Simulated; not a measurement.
# V2Si2Ce, r2SCAN +U: a self-consistent calculation at fixed positions

Program: an electronic-structure code (development build), plane waves with its own PAW datasets. The cell is a known structure type with other elements put in, at an estimated volume. It was generated, and needn't be a real material.

## Input

Lengths are in Å, energies in eV and positions fractional. Keys for the starting density, mixing and convergence are left out.

```yaml
crystal:
  lattice:
    - [0.0, 4.06153206, 0.0]
    - [4.06153206, 0.0, 0.0]
    - [2.03076603, 2.03076603, -4.93734561]
  atoms:
    - { symbol: V, position: [0.75, 0.25, 0.5] }
    - { symbol: V, position: [0.25, 0.75, 0.5] }
    - { symbol: Si, position: [0.375, 0.375, 0.25] }
    - { symbol: Si, position: [0.625, 0.625, 0.75] }
    - { symbol: Ce, position: [0.0, 0.0, 0.0] }
kpoints:
  mp_grid: { grid: [5, 5, 4], shift: [0.5, 0.5, 0.0] }
magnetization:
  spin_polarized: false
scf:
  occupations: { method: fermi_dirac, width: 0.021 }
hamiltonian:
  pseudopotentials: { kind: paw }
  xc: r2scan
  hubbard:
    projectors: all-electron-ortho-atomic
    sites:
      - { species: Ce, l: f, u_eff: 2.2 }
      - { species: V, l: d, u_eff: 1.43 }
basis:
  ecutwfc: 500
```

## Result

- Free energy: -13699.7035 eV per cell, -2739.9407 eV per atom (its zero depends on the PAW datasets)
- Energy extrapolated to zero smearing: -13699.7007 eV per cell
- Valence electrons: 46
- k-points at the start of the run: 33
- Spin: not polarised

Electrons near each atom are the smooth valence density's integral over a sphere (radii in Å: V 1.40, Si 1.40, Ce 1.40). The spheres may overlap, only waves up to 11 Å⁻¹ are summed, and the values aren't ionic charges.

| Atom | Electrons |
|---|---|
| V 1 | 12.56 |
| V 2 | 12.56 |
| Si 3 | 3.94 |
| Si 4 | 3.94 |
| Ce 5 | 9.32 |

Eigenvalues of the Hubbard occupation matrices (for one spin):

- V 1 3d: 0.24 0.39 0.39 0.44 0.54
- V 2 3d: 0.24 0.39 0.39 0.44 0.54
- Ce 5 4f: 0.04 0.05 0.06 0.06 0.07 0.07 0.08

Long-wave Fourier components of the smooth valence density, as its integral over the cell times exp(-iG·r), in electrons:

| h k l | d, Å | Re | Im |
|---|---|---|---|
| 0 0 1 | 4.937 | -13.6 | 0.00 |
| 0 1 0 | 3.756 | 3.64 | 0.00 |
| 0 1 1 | 3.756 | 3.64 | 0.00 |
| 1 0 0 | 3.756 | 3.64 | 0.00 |
| 1 0 1 | 3.756 | 3.64 | 0.00 |
| 1 1 1 | 2.872 | -10.1 | 0.00 |
| 1 -1 0 | 2.872 | -10.1 | 0.00 |
| 0 1 2 | 2.557 | 4.13 | 0.00 |
| 0 1 -1 | 2.557 | 4.13 | 0.00 |
| 1 0 2 | 2.557 | 4.13 | 0.00 |
| 1 0 -1 | 2.557 | 4.13 | 0.00 |
| 1 1 0 | 2.482 | 17.1 | 0.00 |
| 1 1 2 | 2.482 | 17.1 | 0.00 |
| 1 -1 1 | 2.482 | 17.1 | 0.00 |

This state isn't known to be the ground state.
